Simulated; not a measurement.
# Mn2Cl7Rb3Yb2Cs2Cd2Se6, PBE: a self-consistent calculation at fixed positions

Program: an electronic-structure code (development build), plane waves with its own PAW datasets. The cell is a stack of two films. It was generated, and needn't be a real material.

## Input

Lengths are in Å, energies in eV and positions fractional. Keys for the starting density, mixing and convergence are left out.

```yaml
crystal:
  lattice:
    - [12.657835, -0.023781, 0.005913]
    - [0.483105, 4.72458, -0.003284]
    - [0.006378, -0.010108, 13.597362]
  atoms:
    - { symbol: Mn, position: [0.025814, 0.285949, 0.073697] }
    - { symbol: Mn, position: [0.65538, 0.455154, 0.179888] }
    - { symbol: Cl, position: [0.67894, 0.472588, 0.387123] }
    - { symbol: Cl, position: [0.623872, 0.988924, 0.159389] }
    - { symbol: Cl, position: [0.063697, 0.241837, 0.303566] }
    - { symbol: Cl, position: [0.040335, 0.771142, 0.074961] }
    - { symbol: Cl, position: [0.23811, 0.175794, 0.026403] }
    - { symbol: Cl, position: [0.437901, 0.590855, 0.216632] }
    - { symbol: Cl, position: [0.834108, 0.375348, 0.12254] }
    - { symbol: Rb, position: [0.856526, 0.895445, 0.344518] }
    - { symbol: Rb, position: [0.509383, 0.089187, 0.418753] }
    - { symbol: Rb, position: [0.218847, 0.664879, 0.24405] }
    - { symbol: Yb, position: [0.594364, 0.780721, 0.6488] }
    - { symbol: Yb, position: [0.106497, 0.7382, 0.661323] }
    - { symbol: Cs, position: [0.368586, 0.800569, 0.916787] }
    - { symbol: Cs, position: [0.844778, 0.276332, 0.895725] }
    - { symbol: Cd, position: [0.368878, 0.281186, 0.684994] }
    - { symbol: Cd, position: [0.855349, 0.265137, 0.613758] }
    - { symbol: Se, position: [0.562854, 0.273782, 0.777727] }
    - { symbol: Se, position: [0.077707, 0.289682, 0.542768] }
    - { symbol: Se, position: [0.651459, 0.276019, 0.537103] }
    - { symbol: Se, position: [0.142825, 0.270022, 0.784718] }
    - { symbol: Se, position: [0.375375, 0.759652, 0.603654] }
    - { symbol: Se, position: [0.864986, 0.742561, 0.725254] }
kpoints:
  mp_grid: { grid: [2, 4, 2], shift: [0.5, 0.5, 0.5] }
magnetization:
  spin_polarized: false
scf:
  occupations: { method: fermi_dirac }
  lower_state_search: "off"
hamiltonian:
  pseudopotentials: { kind: paw }
  xc: pbe
basis:
  ecutwfc: 420
```

## Result

- Free energy: -113430.1119 eV per cell, -4726.2547 eV per atom (its zero depends on the PAW datasets)
- Energy extrapolated to zero smearing: -113429.6240 eV per cell
- Valence electrons: 308
- k-points at the start of the run: 8
- Spin: not polarised

Electrons near each atom are the smooth valence density's integral over a sphere (radii in Å: Mn 1.40, Cl 1.28, Rb 1.40, Yb 1.40, Cs 1.40, Cd 1.40, Se 1.40). The spheres may overlap, only waves up to 11 Å⁻¹ are summed, and the values aren't ionic charges.

| Atom | Electrons |
|---|---|
| Mn 1 | 14.01 |
| Mn 2 | 14.06 |
| Cl 3 | 6.27 |
| Cl 4 | 6.22 |
| Cl 5 | 6.16 |
| Cl 6 | 6.24 |
| Cl 7 | 6.21 |
| Cl 8 | 6.19 |
| Cl 9 | 6.23 |
| Rb 10 | 7.44 |
| Rb 11 | 7.55 |
| Rb 12 | 7.49 |
| Yb 13 | 21.98 |
| Yb 14 | 21.95 |
| Cs 15 | 6.72 |
| Cs 16 | 6.71 |
| Cd 17 | 18.69 |
| Cd 18 | 18.57 |
| Se 19 | 14.97 |
| Se 20 | 14.89 |
| Se 21 | 15.21 |
| Se 22 | 14.88 |
| Se 23 | 15.07 |
| Se 24 | 14.96 |

Long-wave Fourier components of the smooth valence density, as its integral over the cell times exp(-iG·r), in electrons:

| h k l | d, Å | Re | Im |
|---|---|---|---|
| 0 0 1 | 13.597 | -51.1 | 70.5 |
| 1 0 0 | 12.595 | 3.45 | 11.7 |
| 1 0 1 | 9.245 | 33.3 | -16.4 |
| 1 0 -1 | 9.235 | 1.62 | -8.56 |
| 0 0 2 | 6.799 | -41.8 | -101 |
| 2 0 0 | 6.297 | 20.8 | -36.8 |
| 1 0 2 | 5.985 | 17.4 | -2.48 |
| 1 0 -2 | 5.980 | 11.7 | 6.56 |
| 2 0 1 | 5.717 | -14.9 | 18.7 |
| 2 0 -1 | 5.712 | 4.92 | 0.65 |
| 0 1 0 | 4.726 | -23.4 | -36.2 |
| 2 0 2 | 4.622 | -10.2 | -8.03 |
| 2 0 -2 | 4.617 | 17.1 | 15.0 |
| 1 1 0 | 4.577 | 8.45 | -20.7 |

This state isn't known to be the ground state.
